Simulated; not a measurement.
# Si2Ca, r2SCAN: a self-consistent calculation at fixed positions

Program: an electronic-structure code (development build), plane waves with its own PAW datasets. The cell is a known structure type with other elements put in, at an estimated volume. It was generated, and needn't be a real material.

## Input

Lengths are in Å, energies in eV and positions fractional. Keys for the starting density, mixing and convergence are left out.

```yaml
crystal:
  lattice:
    - [3.854226, 0.0, 0.0]
    - [-1.927113, 3.33786, 0.0]
    - [0.0, 0.0, 4.135997]
  atoms:
    - { symbol: Si, position: [0.3333, 0.6667, 0.5] }
    - { symbol: Si, position: [0.6666, 0.3333, 0.5] }
    - { symbol: Ca, position: [0.0, 0.0, 0.0] }
kpoints:
  mp_grid: { grid: [5, 5, 4], shift: [0.0, 0.0, 0.5] }
magnetization:
  spin_polarized: false
scf:
  occupations: { method: fermi_dirac }
  lower_state_search: "off"
hamiltonian:
  pseudopotentials: { kind: paw }
  xc: r2scan
basis:
  ecutwfc: 500
```

## Result

- Free energy: -3100.5991 eV per cell, -1033.5330 eV per atom (its zero depends on the PAW datasets)
- Energy extrapolated to zero smearing: -3100.5786 eV per cell
- Valence electrons: 18
- k-points at the start of the run: 18
- Spin: not polarised

Electrons near each atom are the smooth valence density's integral over a sphere (radii in Å: Si 1.40, Ca 1.40). The spheres may overlap, only waves up to 11 Å⁻¹ are summed, and the values aren't ionic charges.

| Atom | Electrons |
|---|---|
| Si 1 | 3.87 |
| Si 2 | 3.87 |
| Ca 3 | 8.62 |

Long-wave Fourier components of the smooth valence density, as the integral over the cell of the density times exp(-iG·r), in electrons:

| h k l | d, Å | Re | Im |
|---|---|---|---|
| 0 0 1 | 4.136 | 2.92 | 0.00 |
| 0 1 0 | 3.338 | 4.67 | 0.00 |
| 1 0 0 | 3.338 | 4.67 | 0.00 |
| 1 -1 0 | 3.338 | 4.67 | 0.00 |
| 0 1 1 | 2.598 | 5.56 | 0.00 |
| 0 1 -1 | 2.598 | 5.56 | 0.00 |
| 1 0 1 | 2.598 | 5.56 | 0.00 |
| 1 0 -1 | 2.598 | 5.56 | 0.00 |
| 1 -1 1 | 2.598 | 5.56 | 0.00 |
| 1 -1 -1 | 2.598 | 5.56 | 0.00 |
| 0 0 2 | 2.068 | 3.90 | 0.00 |
| 1 1 0 | 1.927 | 3.25 | 0.00 |
| 1 -2 0 | 1.927 | 3.25 | 0.00 |
| 2 -1 0 | 1.927 | 3.25 | 0.00 |

This state isn't known to be the ground state.
